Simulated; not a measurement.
# V4Co4Te8, PBE: a self-consistent calculation at fixed positions

Program: an electronic-structure code (development build), plane waves with its own PAW datasets. The cell is a known structure type with other elements put in, then strained and with its atoms displaced. It was generated, and needn't be a real material.

## Input

Lengths are in Å, energies in eV and positions fractional. Keys for the starting density, mixing and convergence are left out.

```yaml
crystal:
  lattice:
    - [7.904626, -0.018984, 0.002303]
    - [3.969785, -7.169601, 0.014404]
    - [-0.001832, 0.011456, -6.229766]
  atoms:
    - { symbol: V, position: [0.792246, 0.004977, 0.00781] }
    - { symbol: V, position: [0.711156, 0.99377, 0.490133] }
    - { symbol: V, position: [0.20321, 0.995435, 0.000428] }
    - { symbol: V, position: [0.291752, 0.009544, 0.503109] }
    - { symbol: Co, position: [0.428658, 0.123096, 0.868261] }
    - { symbol: Co, position: [0.04196, 0.891997, 0.334962] }
    - { symbol: Co, position: [0.557167, 0.882924, 0.127665] }
    - { symbol: Co, position: [0.938432, 0.126969, 0.655779] }
    - { symbol: Te, position: [0.587628, 0.314247, 0.749253] }
    - { symbol: Te, position: [0.909553, 0.681814, 0.242229] }
    - { symbol: Te, position: [0.408351, 0.682154, 0.245259] }
    - { symbol: Te, position: [0.082277, 0.314367, 0.755644] }
    - { symbol: Te, position: [0.104554, 0.773047, 0.757084] }
    - { symbol: Te, position: [0.385237, 0.226719, 0.244481] }
    - { symbol: Te, position: [0.893097, 0.223882, 0.239241] }
    - { symbol: Te, position: [0.599586, 0.79358, 0.731818] }
kpoints:
  mp_grid: { grid: [3, 3, 3], shift: [0.5, 0.0, 0.0] }
magnetization:
  spin_polarized: false
scf:
  occupations: { method: fermi_dirac }
  lower_state_search: "off"
hamiltonian:
  pseudopotentials: { kind: paw }
  xc: pbe
basis:
  ecutwfc: 420
```

## Result

- Free energy: -87997.7819 eV per cell, -5499.8614 eV per atom (its zero depends on the PAW datasets)
- Energy extrapolated to zero smearing: -87997.4821 eV per cell
- Valence electrons: 248
- k-points at the start of the run: 14
- Spin: not polarised

Electrons near each atom are the smooth valence density's integral over a sphere (radii in Å: V 1.40, Co 1.39, Te 1.40). The spheres may overlap, only waves up to 11 Å⁻¹ are summed, and the values aren't ionic charges.

| Atom | Electrons |
|---|---|
| V 1 | 12.14 |
| V 2 | 12.10 |
| V 3 | 12.15 |
| V 4 | 12.07 |
| Co 5 | 17.10 |
| Co 6 | 16.98 |
| Co 7 | 16.99 |
| Co 8 | 16.97 |
| Te 9 | 14.19 |
| Te 10 | 14.20 |
| Te 11 | 14.16 |
| Te 12 | 14.25 |
| Te 13 | 14.11 |
| Te 14 | 14.18 |
| Te 15 | 14.19 |
| Te 16 | 14.24 |

Long-wave Fourier components of the smooth valence density, as its integral over the cell times exp(-iG·r), in electrons:

| h k l | d, Å | Re | Im |
|---|---|---|---|
| 0 1 0 | 7.160 | 81.6 | -2.74 |
| 1 1 0 | 6.934 | -1.46 | -0.09 |
| 1 0 0 | 6.906 | 1.94 | 0.13 |
| 0 0 1 | 6.230 | 6.78 | -1.34 |
| 0 1 -1 | 4.708 | -26.1 | 0.39 |
| 0 1 1 | 4.691 | 31.2 | -0.87 |
| 1 1 -1 | 4.640 | -22.8 | 1.62 |
| 1 1 1 | 4.629 | -16.6 | -0.70 |
| 1 0 1 | 4.629 | -18.7 | -4.12 |
| 1 0 -1 | 4.623 | -21.2 | -1.67 |
| 1 2 0 | 4.095 | -4.30 | -1.76 |
| 1 -1 0 | 4.077 | 1.76 | 2.25 |
| 2 1 0 | 3.952 | 23.4 | 2.83 |
| 0 2 0 | 3.580 | -27.5 | 0.61 |

This state isn't known to be the ground state.
